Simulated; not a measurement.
# PdH3O, PBE with spin-orbit coupling: a self-consistent calculation at fixed positions

Program: an electronic-structure code (development build), plane waves with its own PAW datasets. The cell is a known structure type with other elements put in, at an estimated volume. It was generated, and needn't be a real material.

## Input

Lengths are in Å, energies in eV and positions fractional. Keys for the starting density, mixing and convergence are left out.

```yaml
crystal:
  lattice:
    - [3.177262, 0.0, 0.0]
    - [0.0, 3.177262, 0.0]
    - [0.0, 0.0, 3.177262]
  atoms:
    - { symbol: Pd, position: [0.0, 0.0, 0.0] }
    - { symbol: H, position: [0.5, 0.0, 0.0] }
    - { symbol: H, position: [0.0, 0.5, 0.0] }
    - { symbol: H, position: [0.0, 0.0, 0.5] }
    - { symbol: O, position: [0.5, 0.5, 0.5] }
kpoints:
  mp_grid: { grid: [6, 6, 6], shift: [0.5, 0.5, 0.5] }
magnetization:
  noncollinear: true
  spin_orbit: true
scf:
  occupations: { method: fermi_dirac }
hamiltonian:
  pseudopotentials: { kind: paw_fr }
  xc: pbe
basis:
  ecutwfc: 420
```

## Result

- Free energy: -7583.4048 eV per cell, -1516.6810 eV per atom (its zero depends on the PAW datasets)
- Energy extrapolated to zero smearing: -7583.3595 eV per cell
- Valence electrons: 27
- k-points at the start of the run: 10
- Spin: spinor wavefunctions, with every site's spin moment under 0.01 μB

Electrons near each atom are the smooth valence density's integral over a sphere (radii in Å: Pd 1.40, H 0.66, O 0.95). The spheres may overlap, only waves up to 11 Å⁻¹ are summed, and the values aren't ionic charges.

| Atom | Electrons |
|---|---|
| Pd 1 | 17.98 |
| H 2 | 0.75 |
| H 3 | 0.75 |
| H 4 | 0.75 |
| O 5 | 5.31 |

Long-wave Fourier components of the smooth valence density, as its integral over the cell times exp(-iG·r), in electrons:

| h k l | d, Å | Re | Im |
|---|---|---|---|
| 0 0 1 | 3.177 | 8.17 | 0.00 |
| 0 1 0 | 3.177 | 8.17 | 0.00 |
| 1 0 0 | 3.177 | 8.17 | 0.00 |
| 0 1 1 | 2.247 | 11.6 | 0.00 |
| 0 1 -1 | 2.247 | 11.6 | 0.00 |
| 1 0 1 | 2.247 | 11.6 | 0.00 |
| 1 0 -1 | 2.247 | 11.6 | 0.00 |
| 1 1 0 | 2.247 | 11.6 | 0.00 |
| 1 -1 0 | 2.247 | 11.6 | 0.00 |
| 1 1 1 | 1.834 | 2.83 | 0.00 |
| 1 1 -1 | 1.834 | 2.83 | 0.00 |
| 1 -1 1 | 1.834 | 2.83 | 0.00 |
| 1 -1 -1 | 1.834 | 2.83 | 0.00 |
| 0 0 2 | 1.589 | 7.63 | 0.00 |

A later search on this cell and these settings reached a state 14 meV per atom lower, so the state above isn't the ground state.
